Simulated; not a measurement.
# V2N2, r2SCAN: a self-consistent calculation at fixed positions

Program: an electronic-structure code (development build), plane waves with its own PAW datasets. The cell is a known structure type with other elements put in, at an estimated volume. It was generated, and needn't be a real material.

## Input

Lengths are in Å, energies in eV and positions fractional. Keys for the starting density, mixing and convergence are left out.

```yaml
crystal:
  lattice:
    - [4.23377892, 2.11688946, 2.11688946]
    - [2.11688946, 4.23377892, 2.11688946]
    - [2.11688946, 2.11688946, 4.23377892]
  atoms:
    - { symbol: V, position: [0.0, 0.0, 0.0], spin: 2.0 }
    - { symbol: V, position: [0.5, 0.5, 0.5], spin: 2.0 }
    - { symbol: "N", position: [0.25, 0.25, 0.25] }
    - { symbol: "N", position: [0.75, 0.75, 0.75] }
kpoints:
  mp_grid: { grid: [7, 7, 7], shift: [0.0, 0.0, 0.0] }
magnetization:
  spin_polarized: true
scf:
  occupations: { method: fermi_dirac, width: 0.0888 }
hamiltonian:
  pseudopotentials: { kind: paw }
  xc: r2scan
basis:
  ecutwfc: 500
```

## Result

- Free energy: -6608.5880 eV per cell, -1652.1470 eV per atom (its zero depends on the PAW datasets)
- Energy extrapolated to zero smearing: -6608.5434 eV per cell
- Valence electrons: 36
- k-points at the start of the run: 172 (the crystal's symmetry wasn't imposed)
- Spin: collinear
- Total spin moment of the cell: about 0.0 μB

Electrons near each atom are the smooth valence density's integral over a sphere (radii in Å: V 1.40, N 1.02). The spheres may overlap, only waves up to 11 Å⁻¹ are summed, and the values aren't ionic charges. The spin moments are the program's own, from other spheres that don't overlap.

| Atom | Electrons | Spin moment, μB |
|---|---|---|
| V 1 | 12.67 | 1.32 |
| V 2 | 12.67 | -1.32 |
| N 3 | 5.04 | 0.00 |
| N 4 | 5.04 | 0.00 |

Long-wave Fourier components of the smooth valence density, as its integral over the cell times exp(-iG·r), in electrons:

| h k l | d, Å | Re | Im |
|---|---|---|---|
| 0 1 1 | 2.444 | 8.42 | 0.00 |
| 1 0 1 | 2.444 | 8.42 | 0.00 |
| 2 2 2 | 2.444 | 8.46 | 0.00 |
| 1 1 0 | 2.444 | 8.42 | 0.00 |
| 1 1 2 | 2.117 | 16.8 | 0.00 |
| 1 2 1 | 2.117 | 16.8 | 0.00 |
| 2 1 1 | 2.117 | 16.8 | 0.00 |
| 0 1 -1 | 1.497 | 9.43 | 0.00 |
| 2 3 3 | 1.497 | 9.54 | 0.00 |
| 3 2 3 | 1.497 | 9.54 | 0.00 |
| 1 0 -1 | 1.497 | 9.43 | 0.00 |
| 1 -1 0 | 1.497 | 9.43 | 0.00 |
| 3 3 2 | 1.497 | 9.54 | 0.00 |
| 3 3 4 | 1.276 | 4.20 | 0.00 |

This state isn't known to be the ground state.
